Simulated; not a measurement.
# In8Ni2La2, r2SCAN: a self-consistent calculation at fixed positions

Program: an electronic-structure code (development build), plane waves with its own PAW datasets. The cell is strained, with displaced atoms. It was generated, and needn't be a real material.

## Input

Lengths are in Å, energies in eV and positions fractional. Keys for the starting density, mixing and convergence are left out.

```yaml
crystal:
  lattice:
    - [4.509443, 0.006405, -0.001055]
    - [2.24265, -8.49807, 0.015549]
    - [0.001699, 0.013743, -7.291896]
  atoms:
    - { symbol: In, position: [0.47114, 0.004234, 0.02815] }
    - { symbol: In, position: [0.516631, 0.008706, 0.503475] }
    - { symbol: Ni, position: [0.779201, 0.443291, 0.726878] }
    - { symbol: Ni, position: [0.251173, 0.554123, 0.235576] }
    - { symbol: In, position: [0.335645, 0.382433, 0.968649] }
    - { symbol: In, position: [0.659353, 0.599779, 0.442209] }
    - { symbol: In, position: [0.664179, 0.618406, 0.042534] }
    - { symbol: In, position: [0.333891, 0.382695, 0.541066] }
    - { symbol: La, position: [0.111625, 0.754768, 0.754172] }
    - { symbol: La, position: [0.831362, 0.252158, 0.26071] }
    - { symbol: In, position: [0.948716, 0.156108, 0.727062] }
    - { symbol: In, position: [0.039924, 0.834921, 0.236222] }
kpoints:
  mp_grid: { grid: [4, 2, 3], shift: [0.5, 0.0, 0.0] }
magnetization:
  spin_polarized: false
scf:
  occupations: { method: fermi_dirac }
  lower_state_search: "off"
hamiltonian:
  pseudopotentials: { kind: paw }
  xc: r2scan
basis:
  ecutwfc: 500
```

## Result

- Free energy: -69119.1236 eV per cell, -5759.9270 eV per atom (its zero depends on the PAW datasets)
- Energy extrapolated to zero smearing: -69119.0266 eV per cell
- Valence electrons: 162
- k-points at the start of the run: 12
- Spin: not polarised

Electrons near each atom are the smooth valence density's integral over a sphere (radii in Å: In 1.40, Ni 1.38, La 1.40). The spheres may overlap, only waves up to 11 Å⁻¹ are summed, and the values aren't ionic charges.

| Atom | Electrons |
|---|---|
| In 1 | 11.41 |
| In 2 | 11.43 |
| Ni 3 | 17.73 |
| Ni 4 | 17.92 |
| In 5 | 11.60 |
| In 6 | 11.67 |
| In 7 | 11.62 |
| In 8 | 11.65 |
| La 9 | 8.14 |
| La 10 | 8.25 |
| In 11 | 11.52 |
| In 12 | 11.53 |

Long-wave Fourier components of the smooth valence density, as its integral over the cell times exp(-iG·r), in electrons:

| h k l | d, Å | Re | Im |
|---|---|---|---|
| 0 1 0 | 8.501 | -32.0 | -1.88 |
| 0 0 1 | 7.292 | -1.64 | -3.94 |
| 0 1 -1 | 5.545 | -20.4 | 4.56 |
| 0 1 1 | 5.524 | 21.9 | 6.45 |
| 1 0 0 | 4.362 | -10.1 | 0.94 |
| 1 1 0 | 4.356 | 6.71 | 1.65 |
| 0 2 0 | 4.251 | 27.9 | -0.67 |
| 1 0 1 | 3.746 | -19.3 | -0.41 |
| 1 0 -1 | 3.741 | 17.7 | -13.1 |
| 1 1 -1 | 3.740 | -25.7 | 4.06 |
| 1 1 1 | 3.739 | 22.3 | 0.57 |
| 0 2 -1 | 3.678 | 10.4 | 1.11 |
| 0 2 1 | 3.666 | -14.9 | -2.07 |
| 0 0 2 | 3.646 | -9.47 | -13.0 |

This state isn't known to be the ground state.
